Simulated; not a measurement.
# H2, r2SCAN: a self-consistent calculation at fixed positions

Program: an electronic-structure code (development build), plane waves with its own PAW datasets. The cell is a crystal's, with a point defect. It was generated, and needn't be a real material.

## Input

Lengths are in Å, energies in eV and positions fractional. Keys for the starting density, mixing and convergence are left out.

```yaml
crystal:
  lattice:
    - [0.032261, 2.67997, 2.796801]
    - [2.619199, 0.094724, 2.734339]
    - [2.656148, 2.654457, 0.057775]
  atoms:
    - { symbol: H, position: [0.272886, 0.260503, 0.26357] }
    - { symbol: H, position: [0.811077, 0.731424, 0.681029] }
kpoints:
  mp_grid: { grid: [6, 6, 6], shift: [0.5, 0.0, 0.5] }
magnetization:
  spin_polarized: false
scf:
  occupations: { method: gaussian, width: 0.0648 }
  lower_state_search: "off"
hamiltonian:
  pseudopotentials: { kind: paw }
  xc: r2scan
basis:
  ecutwfc: 500
```

## Result

- Free energy: -26.6893 eV per cell, -13.3446 eV per atom (its zero depends on the PAW datasets)
- Energy extrapolated to zero smearing: -26.6888 eV per cell
- Valence electrons: 2
- k-points at the start of the run: 108
- Spin: not polarised

Electrons near each atom are the smooth valence density's integral over a sphere (radii in Å: H 0.66). The spheres may overlap, only waves up to 11 Å⁻¹ are summed, and the values aren't ionic charges.

| Atom | Electrons |
|---|---|
| H 1 | 0.38 |
| H 2 | 0.38 |

Long-wave Fourier components of the smooth valence density, as its integral over the cell times exp(-iG·r), in electrons:

| h k l | d, Å | Re | Im |
|---|---|---|---|
| 1 1 1 | 3.140 | 0.32 | -0.02 |
| 1 0 0 | 3.087 | 0.16 | -0.04 |
| 0 0 1 | 3.052 | -0.33 | -0.06 |
| 0 1 0 | 2.994 | -0.13 | 0.00 |
| 1 1 0 | 2.735 | -0.88 | 0.21 |
| 0 1 1 | 2.621 | -0.74 | -0.15 |
| 1 0 1 | 2.617 | -0.83 | 0.07 |
| 2 1 1 | 1.935 | 0.49 | -0.17 |
| 1 0 -1 | 1.895 | 0.41 | -0.19 |
| 1 2 1 | 1.890 | 0.46 | -0.02 |
| 1 1 2 | 1.877 | 0.40 | 0.04 |
| 0 1 -1 | 1.850 | 0.47 | -0.07 |
| 1 -1 0 | 1.828 | 0.42 | -0.12 |
| 2 2 1 | 1.660 | -0.09 | 0.03 |

This state isn't known to be the ground state.
